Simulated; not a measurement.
# Al2Cl6Cu, r2SCAN +U: a self-consistent calculation at fixed positions

Program: an electronic-structure code (development build), plane waves with its own PAW datasets. The cell is a known structure type with other elements put in, at an estimated volume. It was generated, and needn't be a real material.

## Input

Lengths are in Å, energies in eV and positions fractional. Keys for the starting density, mixing and convergence are left out.

```yaml
crystal:
  lattice:
    - [0.0, 4.45969008, 4.45969008]
    - [4.45969008, 0.0, 4.45969008]
    - [4.45969008, 4.45969008, 0.0]
  symmetry: { detect: false, time_reversal: true }
  atoms:
    - { symbol: Al, position: [0.25, 0.25, 0.25] }
    - { symbol: Al, position: [0.75, 0.75, 0.75] }
    - { symbol: Cl, position: [0.768, 0.232, 0.232] }
    - { symbol: Cl, position: [0.232, 0.768, 0.232] }
    - { symbol: Cl, position: [0.232, 0.768, 0.768] }
    - { symbol: Cl, position: [0.768, 0.232, 0.768] }
    - { symbol: Cl, position: [0.232, 0.232, 0.768] }
    - { symbol: Cl, position: [0.768, 0.768, 0.232] }
    - { symbol: Cu, position: [0.0, 0.0, 0.0], spin: 1.0 }
kpoints:
  mp_grid: { grid: [4, 4, 4], shift: [0.0, 0.0, 0.0] }
magnetization:
  spin_polarized: true
scf:
  occupations: { method: fermi_dirac, width: 0.0102 }
  lower_state_search: standard
hamiltonian:
  pseudopotentials: { kind: paw }
  xc: r2scan
  hubbard:
    projectors: all-electron-ortho-atomic
    sites: [{ species: Cu, l: d, u_eff: 2.81 }]
total_charge: 1
basis:
  ecutwfc: 500
```

## Result

- Free energy: -14218.8568 eV per cell, -1579.8730 eV per atom (its zero depends on the PAW datasets)
- Energy extrapolated to zero smearing: -14218.8548 eV per cell
- Valence electrons: 66
- k-points at the start of the run: 36
- Spin: collinear
- Total spin moment of the cell: about 3.2 μB

Electrons near each atom are the smooth valence density's integral over a sphere (radii in Å: Al 1.40, Cl 1.28, Cu 1.40). The spheres may overlap, only waves up to 11 Å⁻¹ are summed, and the values aren't ionic charges. The spin moments are the program's own, from other spheres that don't overlap.

| Atom | Electrons | Spin moment, μB |
|---|---|---|
| Al 1 | 1.22 | 0.43 |
| Al 2 | 1.22 | 0.43 |
| Cl 3 | 6.29 | 0.18 |
| Cl 4 | 6.29 | 0.18 |
| Cl 5 | 6.29 | 0.18 |
| Cl 6 | 6.29 | 0.18 |
| Cl 7 | 6.29 | 0.18 |
| Cl 8 | 6.29 | 0.18 |
| Cu 9 | 20.33 | 0.70 |

Eigenvalues of the Hubbard occupation matrices (spin up; spin down):

- Cu 9 3d: 0.97 0.97 0.99 0.99 0.99; 0.68 0.68 0.99 0.99 0.99

Long-wave Fourier components of the smooth valence density, as its integral over the cell times exp(-iG·r), in electrons:

| h k l | d, Å | Re | Im |
|---|---|---|---|
| 0 0 1 | 5.150 | 20.7 | 0.00 |
| 0 1 0 | 5.150 | 20.7 | 0.00 |
| 1 0 0 | 5.150 | 20.7 | 0.00 |
| 1 1 1 | 5.150 | 20.7 | 0.00 |
| 0 1 1 | 4.460 | 24.7 | 0.00 |
| 1 0 1 | 4.460 | 24.7 | 0.00 |
| 1 1 0 | 4.460 | 24.7 | 0.00 |
| 0 1 -1 | 3.154 | 8.34 | 0.00 |
| 1 0 -1 | 3.154 | 8.34 | 0.00 |
| 1 1 2 | 3.154 | 8.34 | 0.00 |
| 1 2 1 | 3.154 | 8.34 | 0.00 |
| 1 -1 0 | 3.154 | 8.34 | 0.00 |
| 2 1 1 | 3.154 | 8.34 | 0.00 |
| 0 1 2 | 2.689 | 13.1 | 0.00 |

This state isn't known to be the ground state.
